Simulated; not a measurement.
# ScSnNi2, r2SCANh: a self-consistent calculation at fixed positions

Program: an electronic-structure code (development build), plane waves with its own PAW datasets. The cell is a known structure type with other elements put in, then strained and with its atoms displaced. It was generated, and needn't be a real material.

## Input

Lengths are in Å, energies in eV and positions fractional. Keys for the starting density, mixing and convergence are left out.

```yaml
crystal:
  lattice:
    - [0.081974, 3.035475, 3.07912]
    - [3.110749, -0.002318, 3.163412]
    - [3.108091, 3.117109, 0.000339]
  atoms:
    - { symbol: Sc, position: [0.528781, 0.434217, 0.60962] }
    - { symbol: Sn, position: [0.992008, 0.028003, 0.032549] }
    - { symbol: Ni, position: [0.247617, 0.296772, 0.297502], spin: 2.0 }
    - { symbol: Ni, position: [0.644774, 0.80865, 0.701393], spin: -2.0 }
kpoints:
  mp_grid: { grid: [3, 3, 3], shift: [0, 0, 0] }
magnetization:
  spin_polarized: true
scf:
  occupations: { method: fermi_dirac }
hamiltonian:
  pseudopotentials: { kind: paw }
  xc: r2scanh
basis:
  ecutwfc: 500
```

## Result

The hybrid ran on the mesh above. Its free energy and density were then corrected to a 5×5×5 mesh, by adding the change that an r2SCAN run showed between the two meshes.

- Free energy: -19867.6124 eV per cell, -4966.9031 eV per atom (its zero depends on the PAW datasets)
- Valence electrons: 61
- k-points at the start of the run: 14
- Spin: collinear
- Total spin moment of the cell: about -0.1 μB

Electrons near each atom are the smooth valence density's integral over a sphere (radii in Å: Sc 1.40, Sn 1.40, Ni 1.38). The spheres may overlap, only waves up to 11 Å⁻¹ are summed, and the values aren't ionic charges. The spin moments are the program's own, from other spheres that don't overlap.

| Atom | Electrons | Spin moment, μB |
|---|---|---|
| Sc 1 | 10.03 | -0.01 |
| Sn 2 | 12.68 | -0.01 |
| Ni 3 | 17.96 | -0.03 |
| Ni 4 | 18.18 | -0.05 |

Long-wave Fourier components of the smooth valence density, as the integral over the cell of the density times exp(-iG·r), in electrons:

| h k l | d, Å | Re | Im |
|---|---|---|---|
| 0 1 0 | 3.599 | 3.67 | -4.98 |
| 1 1 1 | 3.597 | 18.8 | 0.36 |
| 0 0 1 | 3.596 | -5.19 | 2.69 |
| 1 0 0 | 3.471 | -6.58 | -1.35 |
| 1 1 0 | 3.119 | -12.1 | 0.25 |
| 1 0 1 | 3.076 | -8.76 | -13.8 |
| 0 1 1 | 3.067 | -11.4 | 3.76 |
| 0 1 -1 | 2.221 | 28.3 | -2.78 |
| 1 2 1 | 2.218 | 28.2 | -9.21 |
| 1 1 2 | 2.201 | 21.2 | -6.89 |
| 2 1 1 | 2.160 | 21.9 | 0.48 |
| 1 0 -1 | 2.157 | 30.5 | 11.0 |
| 1 -1 0 | 2.144 | 25.5 | 11.7 |
| 1 2 0 | 1.900 | 6.33 | -5.33 |

This state isn't known to be the ground state. The atoms' spin moments are those before the correction to the finer mesh.
